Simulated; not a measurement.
# F2, r2SCAN: a self-consistent calculation at fixed positions

Program: an electronic-structure code (development build), plane waves with its own PAW datasets. The system is an isolated atom, molecule or cluster in a periodic box.

## Input

Lengths are in Å, energies in eV and positions fractional. Keys for the starting density, mixing and convergence are left out.

```yaml
crystal:
  lattice:
    - [12.428917, 0.0, 0.0]
    - [0.0, 10.841008, 0.0]
    - [0.0, 0.0, 9.438957]
  atoms:
    - { symbol: F, position: [0.938834, 0.956376, 0.554714] }
    - { symbol: F, position: [0.007715, 0.894233, 0.46203] }
kpoints:
  mp_grid: { grid: [1, 1, 1], shift: [0.0, 0.0, 0.0] }
magnetization:
  spin_polarized: false
scf:
  occupations: { method: fermi_dirac }
  lower_state_search: "off"
hamiltonian:
  pseudopotentials: { kind: paw }
  xc: r2scan
basis:
  ecutwfc: 500
```

## Result

- Free energy: -1613.7115 eV per cell, -806.8557 eV per atom (its zero depends on the PAW datasets)
- Energy extrapolated to zero smearing: -1613.7115 eV per cell
- Valence electrons: 14
- k-points at the start of the run: 1
- Spin: not polarised

Electrons near each atom are the smooth valence density's integral over a sphere (radii in Å: F 0.96). The spheres may overlap, only waves up to 11 Å⁻¹ are summed, and the values aren't ionic charges.

| Atom | Electrons |
|---|---|
| F 1 | 6.64 |
| F 2 | 6.64 |

Long-wave Fourier components of the smooth valence density, as its integral over the cell times exp(-iG·r), in electrons:

| h k l | d, Å | Re | Im |
|---|---|---|---|
| 1 0 0 | 12.429 | 13.3 | 2.24 |
| 0 1 0 | 10.841 | 12.0 | 6.07 |
| 0 0 1 | 9.439 | -13.0 | 0.68 |
| 1 1 0 | 8.170 | 10.8 | 7.99 |
| 1 -1 0 | 8.170 | 11.8 | -3.66 |
| 1 0 1 | 7.517 | -13.2 | -1.53 |
| 1 0 -1 | 7.517 | -11.4 | -2.56 |
| 0 1 1 | 7.119 | -10.7 | -4.75 |
| 0 1 -1 | 7.119 | -11.4 | -6.58 |
| 2 0 0 | 6.215 | 11.2 | 3.91 |
| 1 1 1 | 6.177 | -10.5 | -6.93 |
| 1 1 -1 | 6.177 | -9.57 | -7.89 |
| 1 -1 1 | 6.177 | -12.1 | 4.48 |
| 1 -1 -1 | 6.177 | -9.68 | 2.46 |

This state isn't known to be the ground state.
